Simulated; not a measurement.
# Ti4Pr4Ge4, PBE: a self-consistent calculation at fixed positions

Program: an electronic-structure code (development build), plane waves with its own PAW datasets. The cell is strained, with displaced atoms. It was generated, and needn't be a real material.

## Input

Lengths are in Å, energies in eV and positions fractional. Keys for the starting density, mixing and convergence are left out.

```yaml
crystal:
  lattice:
    - [8.312573, -0.030184, 0.05351]
    - [-0.015092, 4.149026, -0.039407]
    - [0.051157, -0.075349, 7.829585]
  atoms:
    - { symbol: Ti, position: [0.367189, 0.293902, 0.987349] }
    - { symbol: Ti, position: [0.87595, 0.260943, 0.008319] }
    - { symbol: Ti, position: [0.118305, 0.767948, 0.005511] }
    - { symbol: Ti, position: [0.616289, 0.734986, 0.015231] }
    - { symbol: Pr, position: [0.121817, 0.219239, 0.655036] }
    - { symbol: Pr, position: [0.635955, 0.283763, 0.648842] }
    - { symbol: Pr, position: [0.402872, 0.687889, 0.364334] }
    - { symbol: Pr, position: [0.859224, 0.697604, 0.319043] }
    - { symbol: Ge, position: [0.113938, 0.259185, 0.210873] }
    - { symbol: Ge, position: [0.606287, 0.274398, 0.217446] }
    - { symbol: Ge, position: [0.366058, 0.773082, 0.761731] }
    - { symbol: Ge, position: [0.87059, 0.74982, 0.794245] }
kpoints:
  mp_grid: { grid: [2, 4, 3], shift: [0.0, 0.5, 0.0] }
magnetization:
  spin_polarized: false
scf:
  occupations: { method: fermi_dirac }
  lower_state_search: "off"
hamiltonian:
  pseudopotentials: { kind: paw }
  xc: pbe
basis:
  ecutwfc: 420
```

## Result

- Free energy: -54920.8490 eV per cell, -4576.7374 eV per atom (its zero depends on the PAW datasets)
- Energy extrapolated to zero smearing: -54919.9089 eV per cell
- Valence electrons: 156
- k-points at the start of the run: 12
- Spin: not polarised

Electrons near each atom are the smooth valence density's integral over a sphere (radii in Å: Ti 1.40, Pr 1.40, Ge 1.40). The spheres may overlap, only waves up to 11 Å⁻¹ are summed, and the values aren't ionic charges.

| Atom | Electrons |
|---|---|
| Ti 1 | 10.88 |
| Ti 2 | 11.01 |
| Ti 3 | 10.98 |
| Ti 4 | 10.95 |
| Pr 5 | 10.43 |
| Pr 6 | 10.45 |
| Pr 7 | 10.51 |
| Pr 8 | 10.51 |
| Ge 9 | 13.17 |
| Ge 10 | 13.32 |
| Ge 11 | 13.11 |
| Ge 12 | 13.16 |

Long-wave Fourier components of the smooth valence density, as its integral over the cell times exp(-iG·r), in electrons:

| h k l | d, Å | Re | Im |
|---|---|---|---|
| 1 0 0 | 8.312 | -1.19 | 1.74 |
| 0 0 1 | 7.828 | 29.3 | -1.35 |
| 1 0 1 | 5.736 | 9.02 | 1.88 |
| 1 0 -1 | 5.662 | 1.06 | -0.25 |
| 2 0 0 | 4.156 | 3.73 | -0.17 |
| 0 1 0 | 4.148 | -9.64 | -0.37 |
| 0 0 2 | 3.914 | -17.1 | -5.03 |
| 1 -1 0 | 3.722 | 6.50 | -2.36 |
| 1 1 0 | 3.701 | 3.56 | -5.80 |
| 0 1 -1 | 3.695 | 17.8 | -7.78 |
| 2 0 1 | 3.690 | -19.0 | -7.17 |
| 2 0 -1 | 3.651 | 20.9 | 6.97 |
| 0 1 1 | 3.637 | -18.3 | 7.87 |
| 1 0 2 | 3.559 | -1.80 | -2.70 |

This state isn't known to be the ground state.
